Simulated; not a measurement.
# Nb3Mn3Ge3, a composed functional: a self-consistent calculation at fixed positions

Program: an electronic-structure code (development build), plane waves with its own PAW datasets. The cell is strained, with displaced atoms. It was generated, and needn't be a real material.

## Input

Lengths are in Å, energies in eV and positions fractional. Keys for the starting density, mixing and convergence are left out.

```yaml
crystal:
  lattice:
    - [6.729341, -0.026609, 0.023993]
    - [-3.387714, 5.921616, -0.004956]
    - [0.013321, 0.004514, 3.753534]
  atoms:
    - { symbol: Nb, position: [0.563561, 0.976053, 0.486005] }
    - { symbol: Nb, position: [0.414007, 0.411046, 0.504165] }
    - { symbol: Nb, position: [0.999112, 0.58812, 0.488329] }
    - { symbol: Mn, position: [0.258324, 0.002268, 0.993956] }
    - { symbol: Mn, position: [0.738269, 0.748778, 0.985323] }
    - { symbol: Mn, position: [0.000186, 0.251615, 0.994919] }
    - { symbol: Ge, position: [0.334861, 0.668999, 0.985739] }
    - { symbol: Ge, position: [0.672769, 0.355727, 0.987032] }
    - { symbol: Ge, position: [0.995223, 0.99987, 0.515884] }
kpoints:
  mp_grid: { grid: [3, 3, 5], shift: [0.5, 0.0, 0.0] }
magnetization:
  spin_polarized: false
scf:
  occupations: { method: gaussian, width: 0.0715 }
  lower_state_search: "off"
hamiltonian:
  pseudopotentials: { kind: paw }
  xc: { exchange: { slater: 0.44, rpbe: 0.56 }, correlation: lyp }
basis:
  ecutwfc: 420
```

## Result

- Free energy: -37795.8401 eV per cell, -4199.5378 eV per atom (its zero depends on the PAW datasets)
- Energy extrapolated to zero smearing: -37795.8223 eV per cell
- Valence electrons: 126
- k-points at the start of the run: 23
- Spin: not polarised

Electrons near each atom are the smooth valence density's integral over a sphere (radii in Å: Nb 1.40, Mn 1.40, Ge 1.40). The spheres may overlap, only waves up to 11 Å⁻¹ are summed, and the values aren't ionic charges.

| Atom | Electrons |
|---|---|
| Nb 1 | 11.16 |
| Nb 2 | 11.16 |
| Nb 3 | 11.15 |
| Mn 4 | 14.55 |
| Mn 5 | 14.61 |
| Mn 6 | 14.50 |
| Ge 7 | 13.43 |
| Ge 8 | 13.34 |
| Ge 9 | 13.34 |

Long-wave Fourier components of the smooth valence density, as its integral over the cell times exp(-iG·r), in electrons:

| h k l | d, Å | Re | Im |
|---|---|---|---|
| 0 1 0 | 5.908 | 4.34 | 2.47 |
| 1 -1 0 | 5.867 | 6.40 | 0.37 |
| 1 0 0 | 5.828 | 3.74 | -0.66 |
| 0 0 1 | 3.753 | 21.0 | 3.74 |
| 1 -2 0 | 3.411 | 11.1 | -3.59 |
| 1 1 0 | 3.388 | 8.35 | -12.5 |
| 2 -1 0 | 3.365 | 9.58 | 10.5 |
| 0 1 1 | 3.172 | -5.59 | -0.28 |
| 1 -1 1 | 3.169 | -3.88 | 2.52 |
| 1 0 1 | 3.166 | -4.91 | 1.06 |
| 0 1 -1 | 3.165 | -4.96 | -0.51 |
| 1 -1 -1 | 3.155 | -3.87 | -2.24 |
| 1 0 -1 | 3.145 | -4.47 | 0.45 |
| 0 2 0 | 2.954 | 4.07 | 2.97 |

This state isn't known to be the ground state.
